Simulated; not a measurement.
# TmRu2Si2, PBE: a self-consistent calculation at fixed positions

Program: an electronic-structure code (development build), plane waves with its own PAW datasets. The cell is a known structure type with other elements put in, at an estimated volume. It was generated, and needn't be a real material.

## Input

Lengths are in Å, energies in eV and positions fractional. Keys for the starting density, mixing and convergence are left out.

```yaml
crystal:
  lattice:
    - [0.0, 4.11525831, 0.0]
    - [4.11525831, 0.0, 0.0]
    - [2.05762966, 2.05762966, -4.68209017]
  atoms:
    - { symbol: Tm, position: [0.0, 0.0, 0.0], spin: 2.0 }
    - { symbol: Ru, position: [0.75, 0.25, 0.5], spin: 2.0 }
    - { symbol: Ru, position: [0.25, 0.75, 0.5], spin: 2.0 }
    - { symbol: Si, position: [0.354, 0.354, 0.292], spin: 0.0 }
    - { symbol: Si, position: [0.646, 0.646, 0.708], spin: 0.0 }
kpoints:
  mp_grid: { grid: [5, 5, 4], shift: [0.5, 0.5, 0.0] }
magnetization:
  spin_polarized: true
scf:
  occupations: { method: gaussian, width: 0.1292 }
hamiltonian:
  pseudopotentials: { kind: paw }
  xc: pbe
basis:
  ecutwfc: 420
```

## Result

- Free energy: -25944.0609 eV per cell, -5188.8122 eV per atom (its zero depends on the PAW datasets)
- Energy extrapolated to zero smearing: -25944.0093 eV per cell
- Valence electrons: 63
- k-points at the start of the run: 51 (the crystal's symmetry wasn't imposed)
- Spin: collinear
- Total spin moment of the cell: about 1.5 μB

Electrons near each atom are the smooth valence density's integral over a sphere (radii in Å: Tm 1.40, Ru 1.40, Si 1.40). The spheres may overlap, only waves up to 11 Å⁻¹ are summed, and the values aren't ionic charges. The spin moments are the program's own, from other spheres that don't overlap.

| Atom | Electrons | Spin moment, μB |
|---|---|---|
| Tm 1 | 20.82 | 1.46 |
| Ru 2 | 15.78 | 0.01 |
| Ru 3 | 15.78 | 0.01 |
| Si 4 | 4.31 | 0.00 |
| Si 5 | 4.31 | 0.00 |

Long-wave Fourier components of the smooth valence density, as its integral over the cell times exp(-iG·r), in electrons:

| h k l | d, Å | Re | Im |
|---|---|---|---|
| 0 0 1 | 4.682 | -7.97 | 0.00 |
| 0 1 1 | 3.768 | 15.5 | 0.00 |
| 1 0 1 | 3.768 | 15.5 | 0.00 |
| 0 1 0 | 3.768 | 15.5 | 0.00 |
| 1 0 0 | 3.768 | 15.5 | 0.00 |
| 1 -1 0 | 2.910 | -1.43 | 0.00 |
| 1 1 1 | 2.910 | -1.43 | 0.00 |
| 0 1 2 | 2.487 | 15.0 | 0.00 |
| 1 0 2 | 2.487 | 15.0 | 0.00 |
| 0 1 -1 | 2.487 | 15.0 | 0.00 |
| 1 0 -1 | 2.487 | 15.0 | 0.00 |
| 1 1 2 | 2.471 | 29.3 | 0.00 |
| 1 -1 1 | 2.471 | 29.3 | 0.00 |
| 1 -1 -1 | 2.471 | 29.2 | 0.00 |

This state isn't known to be the ground state. An open f shell has many self-consistent states, and a run often ends in a higher one.
